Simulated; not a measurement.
# Se4Si2, r2SCAN: a self-consistent calculation at fixed positions

Program: an electronic-structure code (development build), plane waves with its own PAW datasets. The cell is a known structure type with other elements put in, then strained and with its atoms displaced. It was generated, and needn't be a real material.

## Input

Lengths are in Å, energies in eV and positions fractional. Keys for the starting density, mixing and convergence are left out.

```yaml
crystal:
  lattice:
    - [-0.012126, 0.02067, 6.007442]
    - [5.161363, -2.990769, 2.982941]
    - [5.170272, 2.985251, -3.003787]
  atoms:
    - { symbol: Se, position: [0.174058, 0.930933, 0.298998] }
    - { symbol: Se, position: [0.798959, 0.096217, 0.665393] }
    - { symbol: Se, position: [0.292147, 0.333477, 0.9038] }
    - { symbol: Se, position: [0.721203, 0.643278, 0.093279] }
    - { symbol: Si, position: [0.261187, 0.011544, 0.990867] }
    - { symbol: Si, position: [0.728868, 0.00864, 0.004926] }
kpoints:
  mp_grid: { grid: [4, 4, 4], shift: [0.0, 0.0, 0.0] }
magnetization:
  spin_polarized: false
scf:
  occupations: { method: fermi_dirac }
  lower_state_search: "off"
hamiltonian:
  pseudopotentials: { kind: paw }
  xc: r2scan
basis:
  ecutwfc: 500
```

## Result

- Free energy: -23193.0091 eV per cell, -3865.5015 eV per atom (its zero depends on the PAW datasets)
- Energy extrapolated to zero smearing: -23193.0091 eV per cell
- Valence electrons: 72
- k-points at the start of the run: 36
- Spin: not polarised

Electrons near each atom are the smooth valence density's integral over a sphere (radii in Å: Se 1.40, Si 1.40). The spheres may overlap, only waves up to 11 Å⁻¹ are summed, and the values aren't ionic charges.

| Atom | Electrons |
|---|---|
| Se 1 | 15.16 |
| Se 2 | 15.03 |
| Se 3 | 15.22 |
| Se 4 | 14.97 |
| Si 5 | 3.55 |
| Si 6 | 3.62 |

Long-wave Fourier components of the smooth valence density, as the integral over the cell of the density times exp(-iG·r), in electrons:

| h k l | d, Å | Re | Im |
|---|---|---|---|
| 1 0 -1 | 5.202 | -1.77 | 0.51 |
| 0 1 0 | 5.189 | 13.3 | -3.45 |
| 1 1 0 | 5.184 | 2.58 | -0.59 |
| 0 0 1 | 5.184 | 16.5 | -0.96 |
| 0 1 1 | 5.166 | 7.67 | -0.09 |
| 1 0 0 | 4.259 | 3.77 | 1.10 |
| 1 1 -1 | 4.229 | 1.48 | -0.77 |
| 1 -1 -1 | 3.292 | 44.0 | -1.53 |
| 1 1 1 | 3.280 | -42.6 | -3.13 |
| 1 0 -2 | 3.276 | -44.5 | 4.35 |
| 1 2 0 | 3.269 | 44.9 | 0.44 |
| 2 1 -1 | 3.004 | 41.8 | -1.01 |
| 0 1 -1 | 2.998 | -35.0 | 1.94 |
| 1 -1 -2 | 2.993 | 0.15 | -1.23 |

This state isn't known to be the ground state.
